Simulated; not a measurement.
# SmHo2Sn2, PBE: a self-consistent calculation at fixed positions

Program: an electronic-structure code (development build), plane waves with its own PAW datasets. The cell is a known structure type with other elements put in, then strained and with its atoms displaced. It was generated, and needn't be a real material.

## Input

Lengths are in Å, energies in eV and positions fractional. Keys for the starting density, mixing and convergence are left out.

```yaml
crystal:
  lattice:
    - [-0.014464, 4.753904, -0.037771]
    - [4.801334, -0.014464, 0.09989]
    - [2.278667, 2.413116, -5.41595]
  atoms:
    - { symbol: Sm, position: [0.988661, 0.999298, 0.010984], spin: 5.0 }
    - { symbol: Ho, position: [0.754264, 0.257232, 0.507788], spin: -4.0 }
    - { symbol: Ho, position: [0.251637, 0.753543, 0.50054], spin: 4.0 }
    - { symbol: Sn, position: [0.391486, 0.36545, 0.242129], spin: 0.0 }
    - { symbol: Sn, position: [0.623407, 0.629121, 0.752762], spin: 0.0 }
kpoints:
  mp_grid: { grid: [4, 4, 4], shift: [0.5, 0.5, 0.5] }
magnetization:
  spin_polarized: true
scf:
  occupations: { method: fermi_dirac }
hamiltonian:
  pseudopotentials: { kind: paw }
  xc: pbe
basis:
  ecutwfc: 420
```

## Result

- Free energy: -42930.9425 eV per cell, -8586.1885 eV per atom (its zero depends on the PAW datasets)
- Energy extrapolated to zero smearing: -42930.7294 eV per cell
- Valence electrons: 86
- k-points at the start of the run: 32
- Spin: collinear
- Total spin moment of the cell: about 5.9 μB

Electrons near each atom are the smooth valence density's integral over a sphere (radii in Å: Sm 1.40, Ho 1.40, Sn 1.40). The spheres may overlap, only waves up to 11 Å⁻¹ are summed, and the values aren't ionic charges. The spin moments are the program's own, from other spheres that don't overlap.

| Atom | Electrons | Spin moment, μB |
|---|---|---|
| Sm 1 | 13.74 | 5.73 |
| Ho 2 | 19.23 | -3.60 |
| Ho 3 | 19.22 | 3.62 |
| Sn 4 | 12.70 | -0.02 |
| Sn 5 | 12.74 | -0.02 |

Long-wave Fourier components of the smooth valence density, as its integral over the cell times exp(-iG·r), in electrons:

| h k l | d, Å | Re | Im |
|---|---|---|---|
| 0 0 1 | 5.443 | -22.3 | 0.07 |
| 0 1 0 | 4.460 | -3.18 | -0.20 |
| 1 0 1 | 4.381 | -4.10 | 0.53 |
| 1 0 0 | 4.331 | -3.99 | 1.56 |
| 0 1 1 | 4.324 | -3.41 | -1.35 |
| 1 -1 0 | 3.386 | -1.50 | -0.94 |
| 1 1 1 | 3.368 | -1.27 | 2.10 |
| 0 1 -1 | 2.954 | 19.9 | 0.68 |
| 1 -1 1 | 2.929 | 34.0 | -0.24 |
| 1 0 2 | 2.906 | 21.1 | -0.84 |
| 1 1 0 | 2.887 | 34.8 | -0.75 |
| 1 0 -1 | 2.863 | 18.7 | 0.53 |
| 1 1 2 | 2.841 | 34.8 | -3.23 |
| 0 1 2 | 2.838 | 16.5 | -0.47 |

A later search on this cell and these settings reached a state 4.2 meV per atom lower, so the state above isn't the ground state. An open f shell has many self-consistent states, and a run often ends in a higher one.
